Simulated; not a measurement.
# Nb2O6Li2, PBE: a self-consistent calculation at fixed positions

Program: an electronic-structure code (development build), plane waves with its own PAW datasets. The cell is a known structure type with other elements put in, then strained and with its atoms displaced. It was generated, and needn't be a real material.

## Input

Lengths are in Å, energies in eV and positions fractional. Keys for the starting density, mixing and convergence are left out.

```yaml
crystal:
  lattice:
    - [5.1182, 0.004024, 0.009377]
    - [-2.555615, 4.435116, 0.000553]
    - [-2.54958, 1.482426, 4.562977]
  atoms:
    - { symbol: Nb, position: [0.009452, 0.990987, 0.012052] }
    - { symbol: Nb, position: [0.506599, 0.502828, 0.489686] }
    - { symbol: O, position: [0.122422, 0.271642, 0.209025] }
    - { symbol: O, position: [0.72914, 0.631813, 0.212677] }
    - { symbol: O, position: [0.359187, 0.883121, 0.20908] }
    - { symbol: O, position: [0.233172, 0.385579, 0.714074] }
    - { symbol: O, position: [0.862545, 0.769789, 0.716961] }
    - { symbol: O, position: [0.611765, 0.142025, 0.701752] }
    - { symbol: Li, position: [0.289745, 0.710644, 0.853874] }
    - { symbol: Li, position: [0.780335, 0.217451, 0.349203] }
kpoints:
  mp_grid: { grid: [4, 4, 4], shift: [0.5, 0.5, 0.0] }
magnetization:
  spin_polarized: false
scf:
  occupations: { method: fermi_dirac }
  lower_state_search: "off"
hamiltonian:
  pseudopotentials: { kind: paw }
  xc: pbe
basis:
  ecutwfc: 420
```

## Result

- Free energy: -12929.0659 eV per cell, -1292.9066 eV per atom (its zero depends on the PAW datasets)
- Energy extrapolated to zero smearing: -12929.0659 eV per cell
- Valence electrons: 68
- k-points at the start of the run: 32
- Spin: not polarised

Electrons near each atom are the smooth valence density's integral over a sphere (radii in Å: Nb 1.40, O 0.95, Li 1.40). The spheres may overlap, only waves up to 11 Å⁻¹ are summed, and the values aren't ionic charges.

| Atom | Electrons |
|---|---|
| Nb 1 | 12.33 |
| Nb 2 | 12.23 |
| O 3 | 5.81 |
| O 4 | 5.84 |
| O 5 | 5.85 |
| O 6 | 5.76 |
| O 7 | 5.78 |
| O 8 | 5.79 |
| Li 9 | 3.30 |
| Li 10 | 3.26 |

Long-wave Fourier components of the smooth valence density, as its integral over the cell times exp(-iG·r), in electrons:

| h k l | d, Å | Re | Im |
|---|---|---|---|
| 0 0 1 | 4.566 | 0.09 | -1.25 |
| 1 0 0 | 4.226 | -0.41 | -0.51 |
| 0 1 0 | 4.218 | -0.51 | 0.43 |
| 1 -1 -1 | 4.213 | 0.63 | 0.41 |
| 0 1 1 | 3.728 | 16.2 | 3.48 |
| 1 -1 0 | 3.723 | 16.6 | 1.44 |
| 1 0 -1 | 3.716 | 16.8 | -4.01 |
| 1 0 1 | 2.717 | 10.8 | -4.33 |
| 0 1 -1 | 2.708 | 10.3 | 3.93 |
| 1 -1 -2 | 2.707 | 10.1 | 2.25 |
| 1 1 0 | 2.563 | 3.32 | -0.20 |
| 1 -2 -1 | 2.559 | 2.51 | -1.34 |
| 2 -1 -1 | 2.559 | 3.52 | -1.63 |
| 0 1 2 | 2.333 | -0.11 | -1.49 |

This state isn't known to be the ground state.
